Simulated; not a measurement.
# O2NiNa, a composed functional: a self-consistent calculation at fixed positions

Program: an electronic-structure code (development build), plane waves with its own PAW datasets. The cell is strained, with displaced atoms. It was generated, and needn't be a real material.

## Input

Lengths are in Å, energies in eV and positions fractional. Keys for the starting density, mixing and convergence are left out.

```yaml
crystal:
  lattice:
    - [0.047395, 2.884086, -0.031485]
    - [2.610982, -1.39788, 0.029544]
    - [-0.702711, 1.487963, -5.428296]
  atoms:
    - { symbol: O, position: [0.23369, 0.753314, 0.197543] }
    - { symbol: O, position: [0.710979, 0.251206, 0.777394] }
    - { symbol: Ni, position: [0.025186, 0.992125, 0.024095] }
    - { symbol: Na, position: [0.515248, 0.454984, 0.47391] }
kpoints:
  mp_grid: { grid: [7, 7, 4], shift: [0.0, 0.5, 0.5] }
magnetization:
  spin_polarized: false
scf:
  occupations: { method: gaussian, width: 0.0921 }
  lower_state_search: "off"
hamiltonian:
  pseudopotentials: { kind: paw }
  xc: { exchange: pbe, correlation: lda }
basis:
  ecutwfc: 420
```

## Result

- Free energy: -8517.3315 eV per cell, -2129.3329 eV per atom (its zero depends on the PAW datasets)
- Energy extrapolated to zero smearing: -8517.3180 eV per cell
- Valence electrons: 39
- k-points at the start of the run: 98
- Spin: not polarised

Electrons near each atom are the smooth valence density's integral over a sphere (radii in Å: O 0.95, Ni 1.38, Na 1.40). The spheres may overlap, only waves up to 11 Å⁻¹ are summed, and the values aren't ionic charges.

| Atom | Electrons |
|---|---|
| O 1 | 5.79 |
| O 2 | 5.56 |
| Ni 3 | 18.21 |
| Na 4 | 8.61 |

Long-wave Fourier components of the smooth valence density, as its integral over the cell times exp(-iG·r), in electrons:

| h k l | d, Å | Re | Im |
|---|---|---|---|
| 0 0 1 | 5.408 | 10.9 | -3.46 |
| 0 0 2 | 2.704 | 10.9 | -2.94 |
| 0 1 0 | 2.608 | 6.55 | -1.10 |
| 1 0 0 | 2.521 | 5.48 | -1.47 |
| 0 1 -1 | 2.488 | 10.5 | 3.89 |
| 1 -1 1 | 2.469 | 4.03 | -3.28 |
| 1 0 1 | 2.466 | 10.3 | -5.22 |
| 1 -1 0 | 2.379 | 9.91 | -6.07 |
| 0 1 1 | 2.231 | 23.2 | 1.75 |
| 1 0 -1 | 2.138 | 22.7 | -0.91 |
| 1 -1 2 | 2.133 | 20.9 | -3.67 |
| 1 0 2 | 2.042 | 1.83 | -6.82 |
| 0 1 -2 | 2.023 | 1.68 | 4.41 |
| 1 -1 -1 | 1.970 | 4.03 | 1.89 |

This state isn't known to be the ground state.
